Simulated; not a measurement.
# Y2Pb2O6, a composed functional: a self-consistent calculation at fixed positions

Program: an electronic-structure code (development build), plane waves with its own PAW datasets. The cell is a known structure type with other elements put in, then strained and with its atoms displaced. It was generated, and needn't be a real material.

## Input

Lengths are in Å, energies in eV and positions fractional. Keys for the starting density, mixing and convergence are left out.

```yaml
crystal:
  lattice:
    - [2.063818, 3.421227, -0.029943]
    - [-2.064301, 3.421505, -0.015773]
    - [-0.040508, -0.075454, 11.624924]
  atoms:
    - { symbol: "Y", position: [0.994933, 0.997164, 0.998362] }
    - { symbol: "Y", position: [0.013598, 0.987643, 0.501322] }
    - { symbol: Pb, position: [0.341277, 0.331785, 0.249635] }
    - { symbol: Pb, position: [0.668986, 0.676455, 0.748319] }
    - { symbol: O, position: [0.999486, 0.002076, 0.252837] }
    - { symbol: O, position: [0.002741, 0.006513, 0.747416] }
    - { symbol: O, position: [0.348602, 0.314614, 0.078619] }
    - { symbol: O, position: [0.659749, 0.661589, 0.576103] }
    - { symbol: O, position: [0.338059, 0.331485, 0.425185] }
    - { symbol: O, position: [0.656484, 0.676667, 0.925315] }
kpoints:
  mp_grid: { grid: [3, 3, 1], shift: [0, 0, 0] }
magnetization:
  spin_polarized: false
scf:
  occupations: { method: fermi_dirac, width: 0.0325 }
hamiltonian:
  pseudopotentials: { kind: paw }
  xc: { preset: r2scan0, exx: 0.308 }
basis:
  ecutwfc: 500
```

## Result

The hybrid ran on the mesh above. Its free energy and density were then corrected to a 5×5×2 mesh, by adding the change that an r2SCAN run showed between the two meshes.

- Free energy: -34966.4780 eV per cell, -3496.6478 eV per atom (its zero depends on the PAW datasets)
- Valence electrons: 86
- k-points at the start of the run: 5
- Spin: not polarised

Electrons near each atom are the smooth valence density's integral over a sphere (radii in Å: Y 1.40, Pb 1.40, O 0.95). The spheres may overlap, only waves up to 11 Å⁻¹ are summed, and the values aren't ionic charges.

| Atom | Electrons |
|---|---|
| Y 1 | 8.53 |
| Y 2 | 8.53 |
| Pb 3 | 12.22 |
| Pb 4 | 12.22 |
| O 5 | 5.63 |
| O 6 | 5.63 |
| O 7 | 5.76 |
| O 8 | 5.76 |
| O 9 | 5.74 |
| O 10 | 5.74 |

Long-wave Fourier components of the smooth valence density, as its integral over the cell times exp(-iG·r), in electrons:

| h k l | d, Å | Re | Im |
|---|---|---|---|
| 0 0 1 | 11.624 | -0.36 | 0.12 |
| 0 0 2 | 5.812 | -4.04 | -0.44 |
| 0 0 3 | 3.875 | 0.52 | 0.30 |
| 0 1 0 | 3.535 | 4.64 | 0.32 |
| 1 0 0 | 3.534 | 2.11 | -0.02 |
| 1 1 0 | 3.421 | 3.39 | 0.19 |
| 1 0 -1 | 3.393 | 21.4 | 0.14 |
| 0 1 -1 | 3.383 | 23.3 | -0.71 |
| 0 1 1 | 3.381 | -21.9 | -0.03 |
| 1 0 1 | 3.369 | -22.1 | 1.40 |
| 1 1 -1 | 3.294 | -22.6 | 0.97 |
| 1 1 1 | 3.270 | 21.3 | -0.14 |
| 1 0 -2 | 3.037 | 2.91 | -0.70 |
| 0 1 -2 | 3.021 | 3.63 | 0.42 |

This state isn't known to be the ground state.
